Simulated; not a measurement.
# Y2Pd4Si4, r2SCAN: a self-consistent calculation at fixed positions

Program: an electronic-structure code (development build), plane waves with its own PAW datasets. The cell is strained, with displaced atoms. It was generated, and needn't be a real material.

## Input

Lengths are in Å, energies in eV and positions fractional. Keys for the starting density, mixing and convergence are left out.

```yaml
crystal:
  lattice:
    - [-1.972486, 2.148852, 4.987807]
    - [4.093775, -0.036451, 0.077644]
    - [1.899585, 6.153791, -4.895657]
  atoms:
    - { symbol: "Y", position: [0.995638, 0.968401, 0.005265] }
    - { symbol: "Y", position: [0.504398, 0.000381, 0.49902] }
    - { symbol: Pd, position: [0.092881, 0.253863, 0.610116] }
    - { symbol: Pd, position: [0.637214, 0.260048, 0.114982] }
    - { symbol: Pd, position: [0.39029, 0.758437, 0.87958] }
    - { symbol: Pd, position: [0.86821, 0.728196, 0.374319] }
    - { symbol: Si, position: [0.063781, 0.381302, 0.308346] }
    - { symbol: Si, position: [0.566933, 0.369948, 0.803722] }
    - { symbol: Si, position: [0.447879, 0.642719, 0.192496] }
    - { symbol: Si, position: [0.951286, 0.639985, 0.679733] }
kpoints:
  mp_grid: { grid: [4, 5, 3], shift: [0.0, 0.0, 0.5] }
magnetization:
  spin_polarized: false
scf:
  occupations: { method: cold, width: 0.1001 }
  lower_state_search: "off"
hamiltonian:
  pseudopotentials: { kind: paw }
  xc: r2scan
basis:
  ecutwfc: 500
```

## Result

- Free energy: -38227.6786 eV per cell, -3822.7679 eV per atom (its zero depends on the PAW datasets)
- Energy extrapolated to zero smearing: -38227.6795 eV per cell
- Valence electrons: 110
- k-points at the start of the run: 31
- Spin: not polarised

Electrons near each atom are the smooth valence density's integral over a sphere (radii in Å: Y 1.40, Pd 1.40, Si 1.40). The spheres may overlap, only waves up to 11 Å⁻¹ are summed, and the values aren't ionic charges.

| Atom | Electrons |
|---|---|
| Y 1 | 8.79 |
| Y 2 | 8.80 |
| Pd 3 | 17.74 |
| Pd 4 | 17.68 |
| Pd 5 | 17.64 |
| Pd 6 | 17.77 |
| Si 7 | 3.80 |
| Si 8 | 3.65 |
| Si 9 | 3.74 |
| Si 10 | 3.90 |

Long-wave Fourier components of the smooth valence density, as its integral over the cell times exp(-iG·r), in electrons:

| h k l | d, Å | Re | Im |
|---|---|---|---|
| 0 0 1 | 7.606 | -0.28 | -1.23 |
| 1 0 0 | 5.256 | 1.39 | 5.25 |
| 1 0 -1 | 5.000 | -44.7 | 1.14 |
| 1 0 1 | 3.864 | 3.42 | -0.56 |
| 0 1 0 | 3.838 | 5.83 | 1.47 |
| 0 0 2 | 3.803 | 12.8 | -0.30 |
| 1 -1 -1 | 3.737 | 10.0 | -0.93 |
| 1 -1 0 | 3.619 | -3.32 | 0.60 |
| 0 1 1 | 3.612 | 1.57 | 3.82 |
| 1 0 -2 | 3.572 | -1.01 | 3.90 |
| 0 1 -1 | 3.266 | 1.22 | -0.12 |
| 1 -1 -2 | 3.140 | -2.40 | -0.85 |
| 1 -1 1 | 2.941 | -31.3 | -3.33 |
| 0 1 2 | 2.887 | -31.4 | -2.27 |

This state isn't known to be the ground state.
